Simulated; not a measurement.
# CaAu2Ge2, PBE: a self-consistent calculation at fixed positions

Program: an electronic-structure code (development build), plane waves with its own PAW datasets. The cell matches entry 7209401 of the Crystallography Open Database, at 1.002 times its volume per atom.

## Input

Lengths are in Å, energies in eV and positions fractional. Keys for the starting density, mixing and convergence are left out.

```yaml
crystal:
  lattice:
    - [0.0, 4.433127, 0.0]
    - [4.433127, 0.0, 0.0]
    - [2.216563, 2.216563, -5.11861]
  atoms:
    - { symbol: Ca, position: [0.0, 0.0, 0.0] }
    - { symbol: Au, position: [0.75, 0.25, 0.5] }
    - { symbol: Au, position: [0.25, 0.75, 0.5] }
    - { symbol: Ge, position: [0.379, 0.379, 0.242] }
    - { symbol: Ge, position: [0.621, 0.621, 0.758] }
kpoints:
  mp_grid: { grid: [5, 5, 4], shift: [0.5, 0.5, 0.5] }
magnetization:
  spin_polarized: false
scf:
  occupations: { method: fermi_dirac }
  lower_state_search: "off"
hamiltonian:
  pseudopotentials: { kind: paw }
  xc: pbe
basis:
  ecutwfc: 420
```

## Result

- Free energy: -36707.6530 eV per cell, -7341.5306 eV per atom (its zero depends on the PAW datasets)
- Energy extrapolated to zero smearing: -36707.6271 eV per cell
- Valence electrons: 76
- k-points at the start of the run: 30
- Spin: not polarised

Electrons near each atom are the smooth valence density's integral over a sphere (radii in Å: Ca 1.40, Au 1.40, Ge 1.40). The spheres may overlap, only waves up to 11 Å⁻¹ are summed, and the values aren't ionic charges.

| Atom | Electrons |
|---|---|
| Ca 1 | 8.36 |
| Au 2 | 17.99 |
| Au 3 | 17.99 |
| Ge 4 | 13.13 |
| Ge 5 | 13.13 |

Long-wave Fourier components of the smooth valence density, as its integral over the cell times exp(-iG·r), in electrons:

| h k l | d, Å | Re | Im |
|---|---|---|---|
| 0 0 1 | 5.119 | -22.8 | 0.00 |
| 0 1 0 | 4.068 | -9.30 | 0.00 |
| 0 1 1 | 4.068 | -9.30 | 0.00 |
| 1 0 0 | 4.068 | -9.30 | 0.00 |
| 1 0 1 | 4.068 | -9.30 | 0.00 |
| 1 1 1 | 3.135 | 1.23 | 0.00 |
| 1 -1 0 | 3.135 | 1.21 | 0.00 |
| 0 1 2 | 2.704 | 16.8 | 0.00 |
| 0 1 -1 | 2.704 | 16.8 | 0.00 |
| 1 0 2 | 2.704 | 16.8 | 0.00 |
| 1 0 -1 | 2.704 | 16.8 | 0.00 |
| 1 1 0 | 2.673 | 26.8 | 0.00 |
| 1 1 2 | 2.673 | 26.8 | 0.00 |
| 1 -1 1 | 2.673 | 26.8 | 0.00 |

This state isn't known to be the ground state.
